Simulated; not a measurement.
# Na4Rb2C4, r2SCAN: a self-consistent calculation at fixed positions

Program: an electronic-structure code (development build), plane waves with its own PAW datasets. The cell is disordered. It was generated, and needn't be a real material.

## Input

Lengths are in Å, energies in eV and positions fractional. Keys for the starting density, mixing and convergence are left out.

```yaml
crystal:
  lattice:
    - [6.965073, 0.306334, -0.472125]
    - [-0.339065, 5.62163, 0.333962]
    - [-0.061537, -1.779575, 6.511588]
  atoms:
    - { symbol: Na, position: [0.139778, 0.910405, 0.677771] }
    - { symbol: Na, position: [0.574263, 0.514461, 0.197883] }
    - { symbol: Na, position: [0.624806, 0.666839, 0.674147] }
    - { symbol: Na, position: [0.447699, 0.974585, 0.051643] }
    - { symbol: Rb, position: [0.193302, 0.33573, 0.414607] }
    - { symbol: Rb, position: [0.990628, 0.740127, 0.084443] }
    - { symbol: C, position: [0.481028, 0.157991, 0.735291] }
    - { symbol: C, position: [0.365123, 0.853141, 0.388172] }
    - { symbol: C, position: [0.800342, 0.177688, 0.251995] }
    - { symbol: C, position: [0.242256, 0.32466, 0.970527] }
kpoints:
  mp_grid: { grid: [3, 3, 3], shift: [0.5, 0.5, 0.0] }
magnetization:
  spin_polarized: false
scf:
  occupations: { method: fermi_dirac }
  lower_state_search: "off"
hamiltonian:
  pseudopotentials: { kind: paw }
  xc: r2scan
total_charge: 2
basis:
  ecutwfc: 500
```

## Result

- Free energy: -13502.4526 eV per cell, -1350.2453 eV per atom (its zero depends on the PAW datasets)
- Energy extrapolated to zero smearing: -13502.2599 eV per cell
- Valence electrons: 68
- k-points at the start of the run: 14
- Spin: not polarised

Electrons near each atom are the smooth valence density's integral over a sphere (radii in Å: Na 1.40, Rb 1.40, C 1.06). The spheres may overlap, only waves up to 11 Å⁻¹ are summed, and the values aren't ionic charges.

| Atom | Electrons |
|---|---|
| Na 1 | 8.20 |
| Na 2 | 8.25 |
| Na 3 | 8.11 |
| Na 4 | 8.29 |
| Rb 5 | 7.47 |
| Rb 6 | 7.45 |
| C 7 | 2.96 |
| C 8 | 3.07 |
| C 9 | 3.01 |
| C 10 | 3.03 |

Long-wave Fourier components of the smooth valence density, as its integral over the cell times exp(-iG·r), in electrons:

| h k l | d, Å | Re | Im |
|---|---|---|---|
| 1 0 0 | 6.957 | -10.6 | -9.55 |
| 0 0 1 | 6.579 | 3.45 | -5.13 |
| 0 1 0 | 5.518 | 2.81 | 7.39 |
| 1 0 -1 | 5.016 | -5.67 | 1.89 |
| 0 1 -1 | 4.740 | 8.84 | -5.94 |
| 1 0 1 | 4.575 | -0.40 | 4.16 |
| 1 -1 0 | 4.407 | 7.35 | -9.45 |
| 1 1 0 | 4.244 | -2.61 | -9.15 |
| 1 1 -1 | 3.978 | -8.13 | 8.63 |
| 1 -1 1 | 3.858 | -0.75 | -2.40 |
| 0 1 1 | 3.852 | -2.97 | 8.70 |
| 1 -1 -1 | 3.492 | -11.6 | -10.1 |
| 2 0 0 | 3.478 | 7.00 | -13.4 |
| 0 0 2 | 3.290 | -5.88 | -16.4 |

This state isn't known to be the ground state.
